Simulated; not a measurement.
# TaO, a composed functional: a self-consistent calculation at fixed positions

Program: an electronic-structure code (development build), plane waves with its own PAW datasets. The cell is disordered. It was generated, and needn't be a real material.

## Input

Lengths are in Å, energies in eV and positions fractional. Keys for the starting density, mixing and convergence are left out.

```yaml
crystal:
  lattice:
    - [2.799228, 0.362548, 0.020419]
    - [-0.111389, 2.858159, -0.41184]
    - [-0.210059, 0.181161, 2.680539]
  atoms:
    - { symbol: Ta, position: [0.535667, 0.309301, 0.535169] }
    - { symbol: O, position: [0.114448, 0.819734, 0.154073] }
kpoints:
  mp_grid: { grid: [6, 6, 7], shift: [0.0, 0.0, 0.0] }
magnetization:
  spin_polarized: false
scf:
  occupations: { method: fermi_dirac }
  lower_state_search: "off"
hamiltonian:
  pseudopotentials: { kind: paw }
  xc: { exchange: b88, correlation: lda }
basis:
  ecutwfc: 420
```

## Result

- Free energy: -10628.0920 eV per cell, -5314.0460 eV per atom (its zero depends on the PAW datasets)
- Energy extrapolated to zero smearing: -10628.0651 eV per cell
- Valence electrons: 19
- k-points at the start of the run: 128
- Spin: not polarised

Electrons near each atom are the smooth valence density's integral over a sphere (radii in Å: Ta 1.40, O 0.95). The spheres may overlap, only waves up to 11 Å⁻¹ are summed, and the values aren't ionic charges.

| Atom | Electrons |
|---|---|
| Ta 1 | 11.69 |
| O 2 | 5.79 |

Long-wave Fourier components of the smooth valence density, as its integral over the cell times exp(-iG·r), in electrons:

| h k l | d, Å | Re | Im |
|---|---|---|---|
| 0 1 0 | 2.872 | -0.49 | -2.05 |
| 1 0 0 | 2.808 | -2.80 | -1.45 |
| 0 0 1 | 2.684 | -3.29 | -2.15 |
| 1 1 0 | 2.097 | 5.11 | 4.47 |
| 0 1 -1 | 2.030 | -1.03 | 6.21 |
| 1 0 -1 | 1.996 | 6.41 | 0.74 |
| 1 -1 0 | 1.929 | -0.34 | -6.05 |
| 0 1 1 | 1.898 | 4.57 | 3.06 |
| 1 0 1 | 1.888 | 2.43 | -4.09 |
| 1 1 -1 | 1.730 | -0.40 | 0.23 |
| 1 1 1 | 1.584 | 0.45 | -2.31 |
| 1 -1 1 | 1.571 | -1.79 | 1.07 |
| 1 -1 -1 | 1.561 | 0.65 | 0.02 |
| 0 2 0 | 1.436 | -2.17 | 2.31 |

This state isn't known to be the ground state.
